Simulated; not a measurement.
# B6Th, r2SCAN: a self-consistent calculation at fixed positions

Program: an electronic-structure code (development build), plane waves with its own PAW datasets. The cell is strained, with displaced atoms. It was generated, and needn't be a real material.

## Input

Lengths are in Å, energies in eV and positions fractional. Keys for the starting density, mixing and convergence are left out.

```yaml
crystal:
  lattice:
    - [4.034106, -0.019109, 0.001523]
    - [-0.019109, 4.034504, 0.014612]
    - [0.001523, 0.014612, 4.022977]
  atoms:
    - { symbol: B, position: [0.220106, 0.498824, 0.473452] }
    - { symbol: B, position: [0.48756, 0.218728, 0.46168] }
    - { symbol: B, position: [0.804917, 0.48966, 0.467799] }
    - { symbol: B, position: [0.488579, 0.849988, 0.524703] }
    - { symbol: B, position: [0.503349, 0.520722, 0.200511] }
    - { symbol: B, position: [0.519481, 0.516593, 0.829472] }
    - { symbol: Th, position: [0.020133, 0.002514, 0.002062] }
kpoints:
  mp_grid: { grid: [5, 5, 5], shift: [0.0, 0.0, 0.0] }
magnetization:
  spin_polarized: false
scf:
  occupations: { method: tetrahedron }
  lower_state_search: "off"
hamiltonian:
  pseudopotentials: { kind: paw }
  xc: r2scan
basis:
  ecutwfc: 500
```

## Result

- Free energy: -14185.8292 eV per cell, -2026.5470 eV per atom (its zero depends on the PAW datasets)
- Valence electrons: 30
- k-points at the start of the run: 63
- Spin: not polarised

Electrons near each atom are the smooth valence density's integral over a sphere (radii in Å: B 1.15, Th 1.40). The spheres may overlap, only waves up to 11 Å⁻¹ are summed, and the values aren't ionic charges.

| Atom | Electrons |
|---|---|
| B 1 | 3.91 |
| B 2 | 4.14 |
| B 3 | 3.65 |
| B 4 | 3.59 |
| B 5 | 4.22 |
| B 6 | 3.57 |
| Th 7 | 8.59 |

Long-wave Fourier components of the smooth valence density, as its integral over the cell times exp(-iG·r), in electrons:

| h k l | d, Å | Re | Im |
|---|---|---|---|
| 0 1 0 | 4.034 | -0.26 | -0.13 |
| 1 0 0 | 4.034 | -0.86 | -0.91 |
| 0 0 1 | 4.023 | -0.13 | -1.18 |
| 1 -1 0 | 2.866 | 4.27 | -0.53 |
| 0 1 1 | 2.859 | 3.44 | 1.13 |
| 1 0 1 | 2.850 | 4.08 | 0.04 |
| 1 0 -1 | 2.847 | 4.29 | -0.15 |
| 1 1 0 | 2.839 | 4.20 | -0.75 |
| 0 1 -1 | 2.838 | 4.34 | -0.22 |
| 1 -1 -1 | 2.339 | 4.27 | 0.10 |
| 1 -1 1 | 2.329 | 3.69 | -0.14 |
| 1 1 1 | 2.326 | 4.24 | -0.73 |
| 1 1 -1 | 2.313 | 3.42 | -0.51 |
| 0 2 0 | 2.017 | 2.72 | 0.11 |

This state isn't known to be the ground state.
